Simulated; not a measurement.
# Al2O2, a composed functional: a self-consistent calculation at fixed positions

Program: an electronic-structure code (development build), plane waves with its own PAW datasets. The cell is a known structure type with other elements put in, at an estimated volume. It was generated, and needn't be a real material.

## Input

Lengths are in Å, energies in eV and positions fractional. Keys for the starting density, mixing and convergence are left out.

```yaml
crystal:
  lattice:
    - [3.002631, 0.0, 0.0]
    - [-1.501316, 2.600356, 0.0]
    - [0.0, 0.0, 4.870547]
  atoms:
    - { symbol: Al, position: [0.33333, 0.66667, 0.0] }
    - { symbol: Al, position: [0.66666, 0.33333, 0.5] }
    - { symbol: O, position: [0.33333, 0.66667, 0.3783] }
    - { symbol: O, position: [0.66666, 0.33333, 0.8783] }
kpoints:
  mp_grid: { grid: [7, 7, 4], shift: [0.0, 0.0, 0.0] }
magnetization:
  spin_polarized: false
scf:
  occupations: { method: fermi_dirac }
  lower_state_search: "off"
hamiltonian:
  pseudopotentials: { kind: paw }
  xc: { exchange: r2scan, correlation: pbe }
basis:
  ecutwfc: 500
```

## Result

- Free energy: -2218.5073 eV per cell, -554.6268 eV per atom (its zero depends on the PAW datasets)
- Energy extrapolated to zero smearing: -2218.4727 eV per cell
- Valence electrons: 18
- k-points at the start of the run: 24
- Spin: not polarised

Electrons near each atom are the smooth valence density's integral over a sphere (radii in Å: Al 1.40, O 0.95). The spheres may overlap, only waves up to 11 Å⁻¹ are summed, and the values aren't ionic charges.

| Atom | Electrons |
|---|---|
| Al 1 | 3.83 |
| Al 2 | 3.83 |
| O 3 | 6.00 |
| O 4 | 6.00 |

Long-wave Fourier components of the smooth valence density, as its integral over the cell times exp(-iG·r), in electrons:

| h k l | d, Å | Re | Im |
|---|---|---|---|
| 0 1 0 | 2.600 | -4.13 | 0.00 |
| 1 -1 0 | 2.600 | -4.13 | 0.00 |
| 1 0 0 | 2.600 | -4.13 | 0.00 |
| 0 0 2 | 2.435 | 0.56 | 7.52 |
| 0 1 1 | 2.294 | 4.40 | -4.53 |
| 0 1 -1 | 2.294 | -4.40 | -4.53 |
| 1 0 1 | 2.294 | -4.40 | 4.53 |
| 1 0 -1 | 2.294 | 4.40 | 4.53 |
| 1 -1 1 | 2.294 | 4.40 | -4.53 |
| 1 -1 -1 | 2.294 | -4.40 | -4.53 |
| 0 1 2 | 1.778 | 0.02 | -2.66 |
| 0 1 -2 | 1.778 | 0.02 | 2.66 |
| 1 0 2 | 1.778 | 0.02 | -2.66 |
| 1 0 -2 | 1.778 | 0.02 | 2.66 |

This state isn't known to be the ground state.
